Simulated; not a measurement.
# Si9C8B, LDA: a self-consistent calculation at fixed positions

Program: an electronic-structure code (development build), plane waves with its own PAW datasets. The cell is a slab in vacuum. It was generated, and needn't be a real material.

## Input

Lengths are in Å, energies in eV and positions fractional. Keys for the starting density, mixing and convergence are left out.

```yaml
crystal:
  lattice:
    - [9.33875476, 0.0, 0.0]
    - [-4.66937738, 8.08759886, 0.0]
    - [0.0, 0.0, 12.0]
  atoms:
    - { symbol: Si, position: [0.0, 0.0, 0.5] }
    - { symbol: Si, position: [0.0, 0.333333333, 0.5] }
    - { symbol: Si, position: [0.0, 0.666666667, 0.5] }
    - { symbol: Si, position: [0.333333333, 0.0, 0.5] }
    - { symbol: Si, position: [0.333333333, 0.333333333, 0.5] }
    - { symbol: Si, position: [0.333333333, 0.666666667, 0.5] }
    - { symbol: Si, position: [0.666666667, 0.0, 0.5] }
    - { symbol: Si, position: [0.666666667, 0.333333333, 0.5] }
    - { symbol: Si, position: [0.666666667, 0.666666667, 0.5] }
    - { symbol: C, position: [0.111111111, 0.222222222, 0.5] }
    - { symbol: C, position: [0.111111111, 0.555555556, 0.5] }
    - { symbol: C, position: [0.111111111, 0.888888889, 0.5] }
    - { symbol: C, position: [0.444444444, 0.222222222, 0.5] }
    - { symbol: C, position: [0.444444444, 0.555555556, 0.5] }
    - { symbol: C, position: [0.444444444, 0.888888889, 0.5] }
    - { symbol: C, position: [0.777777778, 0.222222222, 0.5] }
    - { symbol: C, position: [0.777777778, 0.555555556, 0.5] }
    - { symbol: B, position: [0.777777778, 0.888888889, 0.5], spin: 1.0 }
kpoints:
  mp_grid: { grid: [3, 3, 1], shift: [0.0, 0.0, 0.0] }
magnetization:
  spin_polarized: true
scf:
  occupations: { method: fermi_dirac }
hamiltonian:
  pseudopotentials: { kind: paw }
  xc: lda
basis:
  ecutwfc: 420
```

## Result

- Free energy: -7562.9527 eV per cell, -420.1640 eV per atom (its zero depends on the PAW datasets)
- Energy extrapolated to zero smearing: -7562.8810 eV per cell
- Valence electrons: 71
- k-points at the start of the run: 3
- Spin: collinear, with every site's spin moment under 0.01 μB

Electrons near each atom are the smooth valence density's integral over a sphere (radii in Å: Si 1.40, C 1.06, B 1.15). The spheres may overlap, only waves up to 11 Å⁻¹ are summed, and the values aren't ionic charges.

| Atom | Electrons |
|---|---|
| Si 1 | 4.34 |
| Si 2 | 4.35 |
| Si 3 | 4.35 |
| Si 4 | 4.36 |
| Si 5 | 4.36 |
| Si 6 | 4.35 |
| Si 7 | 4.34 |
| Si 8 | 4.36 |
| Si 9 | 4.34 |
| C 10 | 4.14 |
| C 11 | 4.14 |
| C 12 | 4.14 |
| C 13 | 4.14 |
| C 14 | 4.14 |
| C 15 | 4.14 |
| C 16 | 4.14 |
| C 17 | 4.14 |
| B 18 | 3.50 |

Long-wave Fourier components of the smooth valence density, as its integral over the cell times exp(-iG·r), in electrons:

| h k l | d, Å | Re | Im |
|---|---|---|---|
| 0 0 1 | 12.000 | -67.0 | 0.00 |
| 0 1 0 | 8.088 | -0.71 | -0.60 |
| 1 0 0 | 8.088 | -0.17 | -0.92 |
| 1 -1 0 | 8.088 | -0.71 | -0.60 |
| 0 1 1 | 6.707 | 0.71 | 0.60 |
| 0 1 -1 | 6.707 | 0.71 | 0.60 |
| 1 0 1 | 6.707 | 0.17 | 0.92 |
| 1 0 -1 | 6.707 | 0.17 | 0.92 |
| 1 -1 1 | 6.707 | 0.71 | 0.60 |
| 1 -1 -1 | 6.707 | 0.71 | 0.60 |
| 0 0 2 | 6.000 | 56.7 | 0.00 |
| 0 1 2 | 4.819 | -0.70 | -0.59 |
| 0 1 -2 | 4.819 | -0.70 | -0.59 |
| 1 0 2 | 4.819 | -0.16 | -0.90 |

This state isn't known to be the ground state.
